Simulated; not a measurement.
# O4Ti2, r2SCAN: a self-consistent calculation at fixed positions

Program: an electronic-structure code (development build), plane waves with its own PAW datasets. The cell is disordered. It was generated, and needn't be a real material.

## Input

Lengths are in Å, energies in eV and positions fractional. Keys for the starting density, mixing and convergence are left out.

```yaml
crystal:
  lattice:
    - [3.845616, 0.080907, -0.111952]
    - [-0.284384, 4.484963, 0.269378]
    - [-0.744237, 0.035658, 4.350102]
  atoms:
    - { symbol: O, position: [0.715279, 0.390519, 0.854039] }
    - { symbol: O, position: [0.385548, 0.296432, 0.532531] }
    - { symbol: O, position: [0.376056, 0.62841, 0.894444] }
    - { symbol: O, position: [0.628318, 0.930961, 0.725966] }
    - { symbol: Ti, position: [0.238955, 0.111229, 0.026814] }
    - { symbol: Ti, position: [0.910479, 0.640496, 0.416175] }
kpoints:
  mp_grid: { grid: [5, 4, 4], shift: [0.5, 0.0, 0.0] }
magnetization:
  spin_polarized: false
scf:
  occupations: { method: fermi_dirac }
  lower_state_search: "off"
hamiltonian:
  pseudopotentials: { kind: paw }
  xc: r2scan
basis:
  ecutwfc: 500
```

## Result

- Free energy: -7273.3940 eV per cell, -1212.2323 eV per atom (its zero depends on the PAW datasets)
- Energy extrapolated to zero smearing: -7273.3140 eV per cell
- Valence electrons: 48
- k-points at the start of the run: 42
- Spin: not polarised

Electrons near each atom are the smooth valence density's integral over a sphere (radii in Å: O 0.95, Ti 1.40). The spheres may overlap, only waves up to 11 Å⁻¹ are summed, and the values aren't ionic charges.

| Atom | Electrons |
|---|---|
| O 1 | 5.50 |
| O 2 | 5.50 |
| O 3 | 5.48 |
| O 4 | 5.44 |
| Ti 5 | 10.42 |
| Ti 6 | 10.31 |

Long-wave Fourier components of the smooth valence density, as its integral over the cell times exp(-iG·r), in electrons:

| h k l | d, Å | Re | Im |
|---|---|---|---|
| 0 1 0 | 4.487 | -3.18 | -1.22 |
| 0 0 1 | 4.316 | 2.45 | 7.45 |
| 1 0 0 | 3.771 | -3.89 | -2.33 |
| 0 1 1 | 3.226 | 7.21 | -4.43 |
| 1 0 -1 | 3.160 | -0.68 | 1.68 |
| 0 1 -1 | 3.006 | 4.25 | -5.10 |
| 1 -1 0 | 2.929 | 4.27 | -9.76 |
| 1 1 0 | 2.846 | -8.73 | -0.61 |
| 1 -1 -1 | 2.682 | 7.83 | 6.03 |
| 1 0 1 | 2.600 | -6.65 | -15.4 |
| 1 1 -1 | 2.496 | 8.46 | -15.8 |
| 1 1 1 | 2.272 | 7.74 | -6.76 |
| 0 2 0 | 2.243 | -0.19 | -6.29 |
| 1 -1 1 | 2.228 | -5.33 | 0.69 |

This state isn't known to be the ground state.
